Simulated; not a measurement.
# Ni5Yb, LDA: a self-consistent calculation at fixed positions

Program: an electronic-structure code (development build), plane waves with its own PAW datasets. The cell matches entry 1538923 of the Crystallography Open Database, at 1.044 times its volume per atom.

## Input

Lengths are in Å, energies in eV and positions fractional. Keys for the starting density, mixing and convergence are left out.

```yaml
crystal:
  lattice:
    - [4.89661642, 0.0, 0.0]
    - [-2.44830821, 4.24059563, 0.0]
    - [0.0, 0.0, 4.0341788]
  atoms:
    - { symbol: Ni, position: [0.5, 0.0, 0.5] }
    - { symbol: Ni, position: [0.5, 0.5, 0.5] }
    - { symbol: Ni, position: [0.0, 0.5, 0.5] }
    - { symbol: Ni, position: [0.3333, 0.6667, 0.0] }
    - { symbol: Ni, position: [0.6666, 0.3333, 0.0] }
    - { symbol: Yb, position: [0.0, 0.0, 0.0] }
kpoints:
  mp_grid: { grid: [4, 4, 5], shift: [0.0, 0.0, 0.0] }
magnetization:
  spin_polarized: false
scf:
  occupations: { method: fermi_dirac, width: 0.0245 }
  lower_state_search: "off"
hamiltonian:
  pseudopotentials: { kind: paw }
  xc: lda
basis:
  ecutwfc: 420
```

## Result

- Free energy: -42428.2918 eV per cell, -7071.3820 eV per atom (its zero depends on the PAW datasets)
- Energy extrapolated to zero smearing: -42428.2719 eV per cell
- Valence electrons: 114
- k-points at the start of the run: 21
- Spin: not polarised

Electrons near each atom are the smooth valence density's integral over a sphere (radii in Å: Ni 1.38, Yb 1.40). The spheres may overlap, only waves up to 11 Å⁻¹ are summed, and the values aren't ionic charges.

| Atom | Electrons |
|---|---|
| Ni 1 | 17.85 |
| Ni 2 | 17.85 |
| Ni 3 | 17.85 |
| Ni 4 | 17.84 |
| Ni 5 | 17.84 |
| Yb 6 | 22.10 |

Long-wave Fourier components of the smooth valence density, as its integral over the cell times exp(-iG·r), in electrons:

| h k l | d, Å | Re | Im |
|---|---|---|---|
| 0 1 0 | 4.241 | -11.6 | 0.00 |
| 1 0 0 | 4.241 | -11.6 | 0.00 |
| 1 -1 0 | 4.241 | -11.6 | 0.00 |
| 0 0 1 | 4.034 | 3.79 | 0.00 |
| 0 1 1 | 2.923 | 16.2 | 0.00 |
| 0 1 -1 | 2.923 | 16.2 | 0.00 |
| 1 0 1 | 2.923 | 16.2 | 0.00 |
| 1 0 -1 | 2.923 | 16.2 | 0.00 |
| 1 -1 1 | 2.923 | 16.2 | 0.00 |
| 1 -1 -1 | 2.923 | 16.2 | 0.00 |
| 1 1 0 | 2.448 | 26.3 | 0.01 |
| 1 -2 0 | 2.448 | 26.3 | 0.01 |
| 2 -1 0 | 2.448 | 26.3 | 0.02 |
| 0 2 0 | 2.120 | 34.4 | 0.00 |

This state isn't known to be the ground state.
